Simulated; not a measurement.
# As10Ca5Zn10, PBE: a self-consistent calculation at fixed positions

Program: an electronic-structure code (development build), plane waves with its own PAW datasets. The cell is a slab in vacuum. It was generated, and needn't be a real material.

## Input

Lengths are in Å, energies in eV and positions fractional. Keys for the starting density, mixing and convergence are left out.

```yaml
crystal:
  lattice:
    - [4.236743, 0.0, 0.0]
    - [-2.008985, 3.684091, 0.0]
    - [0.0, 0.0, 45.661814]
  atoms:
    - { symbol: As, position: [0.325939, 0.695318, 0.114971] }
    - { symbol: As, position: [0.33244, 0.748757, 0.267783] }
    - { symbol: As, position: [0.340231, 0.767192, 0.416551] }
    - { symbol: As, position: [0.337367, 0.797884, 0.567265] }
    - { symbol: As, position: [0.309855, 0.807231, 0.717307] }
    - { symbol: As, position: [0.670426, 0.332503, 0.038102] }
    - { symbol: As, position: [0.669865, 0.360694, 0.189271] }
    - { symbol: As, position: [0.663149, 0.427791, 0.338526] }
    - { symbol: As, position: [0.66263, 0.454792, 0.492651] }
    - { symbol: As, position: [0.651115, 0.475227, 0.64314] }
    - { symbol: Ca, position: [0.985875, 0.989925, 0.074701] }
    - { symbol: Ca, position: [0.967888, 0.023476, 0.224591] }
    - { symbol: Ca, position: [0.985617, 0.095358, 0.377542] }
    - { symbol: Ca, position: [0.970302, 0.125514, 0.527976] }
    - { symbol: Ca, position: [0.963942, 0.14349, 0.681669] }
    - { symbol: Zn, position: [0.332553, 0.659673, 0.018347] }
    - { symbol: Zn, position: [0.35108, 0.711029, 0.171796] }
    - { symbol: Zn, position: [0.311113, 0.748036, 0.322784] }
    - { symbol: Zn, position: [0.276682, 0.76258, 0.473464] }
    - { symbol: Zn, position: [0.303198, 0.800841, 0.62559] }
    - { symbol: Zn, position: [0.673583, 0.349464, 0.132618] }
    - { symbol: Zn, position: [0.638662, 0.380109, 0.283035] }
    - { symbol: Zn, position: [0.652612, 0.435698, 0.433567] }
    - { symbol: Zn, position: [0.631456, 0.449594, 0.587156] }
    - { symbol: Zn, position: [0.649689, 0.502518, 0.737936] }
kpoints:
  mp_grid: { grid: [5, 5, 1], shift: [0.5, 0.0, 0.0] }
magnetization:
  spin_polarized: false
scf:
  occupations: { method: gaussian, width: 0.0179 }
  lower_state_search: "off"
hamiltonian:
  pseudopotentials: { kind: paw }
  xc: pbe
basis:
  ecutwfc: 420
```

## Result

- Free energy: -90850.3367 eV per cell, -3634.0135 eV per atom (its zero depends on the PAW datasets)
- Energy extrapolated to zero smearing: -90850.3367 eV per cell
- Valence electrons: 320
- k-points at the start of the run: 13
- Spin: not polarised

Electrons near each atom are the smooth valence density's integral over a sphere (radii in Å: As 1.40, Ca 1.40, Zn 1.40). The spheres may overlap, only waves up to 11 Å⁻¹ are summed, and the values aren't ionic charges.

| Atom | Electrons |
|---|---|
| As 1 | 14.20 |
| As 2 | 14.23 |
| As 3 | 14.23 |
| As 4 | 14.18 |
| As 5 | 14.12 |
| As 6 | 14.13 |
| As 7 | 14.26 |
| As 8 | 14.26 |
| As 9 | 14.21 |
| As 10 | 14.23 |
| Ca 11 | 8.44 |
| Ca 12 | 8.45 |
| Ca 13 | 8.42 |
| Ca 14 | 8.46 |
| Ca 15 | 8.46 |
| Zn 16 | 11.04 |
| Zn 17 | 11.25 |
| Zn 18 | 11.31 |
| Zn 19 | 11.22 |
| Zn 20 | 11.21 |
| Zn 21 | 11.24 |
| Zn 22 | 11.30 |
| Zn 23 | 11.23 |
| Zn 24 | 11.22 |
| Zn 25 | 11.02 |

Long-wave Fourier components of the smooth valence density, as its integral over the cell times exp(-iG·r), in electrons:

| h k l | d, Å | Re | Im |
|---|---|---|---|
| 0 0 1 | 45.662 | -67.3 | -64.5 |
| 0 0 2 | 22.831 | -3.55 | -66.4 |
| 0 0 3 | 15.221 | 22.6 | -24.0 |
| 0 0 4 | 11.415 | 2.55 | 0.35 |
| 0 0 5 | 9.132 | -11.8 | -7.93 |
| 0 0 6 | 7.610 | 3.98 | -2.97 |
| 0 0 7 | 6.523 | 29.7 | -41.4 |
| 0 0 8 | 5.708 | 2.81 | -3.52 |
| 0 0 9 | 5.074 | -15.3 | -5.77 |
| 0 0 10 | 4.566 | -1.11 | -29.2 |
| 0 0 11 | 4.151 | 11.5 | -23.0 |
| 0 0 12 | 3.805 | 8.21 | -4.68 |
| 1 0 0 | 3.720 | -70.3 | -0.81 |
| 1 0 1 | 3.707 | 15.6 | 16.8 |

This state isn't known to be the ground state.
